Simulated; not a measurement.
# Co6Ti2, PBE: a self-consistent calculation at fixed positions

Program: an electronic-structure code (development build), plane waves with its own PAW datasets. The cell is a slab in vacuum. It was generated, and needn't be a real material.

## Input

Lengths are in Å, energies in eV and positions fractional. Keys for the starting density, mixing and convergence are left out.

```yaml
crystal:
  lattice:
    - [3.518811, 0.0, 0.0]
    - [0.150141, -4.721937, 0.0]
    - [0.0, 0.0, 12.836343]
  atoms:
    - { symbol: Co, position: [0.500612, 0.117283, 0.046264] }
    - { symbol: Co, position: [0.54149, 0.573696, 0.243259] }
    - { symbol: Co, position: [0.008992, 0.829563, 0.14068] }
    - { symbol: Co, position: [0.053117, 0.329631, 0.325735] }
    - { symbol: Co, position: [0.526105, 0.618856, 0.054466] }
    - { symbol: Co, position: [0.522752, 0.075382, 0.241927] }
    - { symbol: Ti, position: [0.023215, 0.323248, 0.142493] }
    - { symbol: Ti, position: [0.051475, 0.828532, 0.334292] }
kpoints:
  mp_grid: { grid: [5, 4, 1], shift: [0.5, 0.0, 0.0] }
magnetization:
  spin_polarized: false
scf:
  occupations: { method: fermi_dirac }
  lower_state_search: "off"
hamiltonian:
  pseudopotentials: { kind: paw }
  xc: pbe
basis:
  ecutwfc: 420
```

## Result

- Free energy: -35751.7208 eV per cell, -4468.9651 eV per atom (its zero depends on the PAW datasets)
- Energy extrapolated to zero smearing: -35751.4924 eV per cell
- Valence electrons: 126
- k-points at the start of the run: 11
- Spin: not polarised

Electrons near each atom are the smooth valence density's integral over a sphere (radii in Å: Co 1.39, Ti 1.40). The spheres may overlap, only waves up to 11 Å⁻¹ are summed, and the values aren't ionic charges.

| Atom | Electrons |
|---|---|
| Co 1 | 16.82 |
| Co 2 | 17.38 |
| Co 3 | 17.32 |
| Co 4 | 17.05 |
| Co 5 | 16.87 |
| Co 6 | 17.41 |
| Ti 7 | 11.76 |
| Ti 8 | 11.27 |

Long-wave Fourier components of the smooth valence density, as its integral over the cell times exp(-iG·r), in electrons:

| h k l | d, Å | Re | Im |
|---|---|---|---|
| 0 0 1 | 12.836 | 37.6 | -90.5 |
| 0 0 2 | 6.418 | -25.9 | -25.4 |
| 0 1 0 | 4.722 | 0.20 | -0.35 |
| 0 1 1 | 4.432 | 2.69 | 5.51 |
| 0 1 -1 | 4.432 | 3.89 | 3.86 |
| 0 0 3 | 4.279 | 15.3 | -3.59 |
| 0 1 2 | 3.804 | 10.8 | -2.02 |
| 0 1 -2 | 3.804 | -6.52 | 6.39 |
| 1 0 0 | 3.517 | -11.2 | -1.29 |
| 1 0 1 | 3.392 | -23.8 | 4.55 |
| 1 0 -1 | 3.392 | -20.8 | 4.18 |
| 0 0 4 | 3.209 | 6.06 | -30.9 |
| 0 1 3 | 3.171 | 0.93 | -10.9 |
| 0 1 -3 | 3.171 | -8.83 | -7.57 |

This state isn't known to be the ground state.
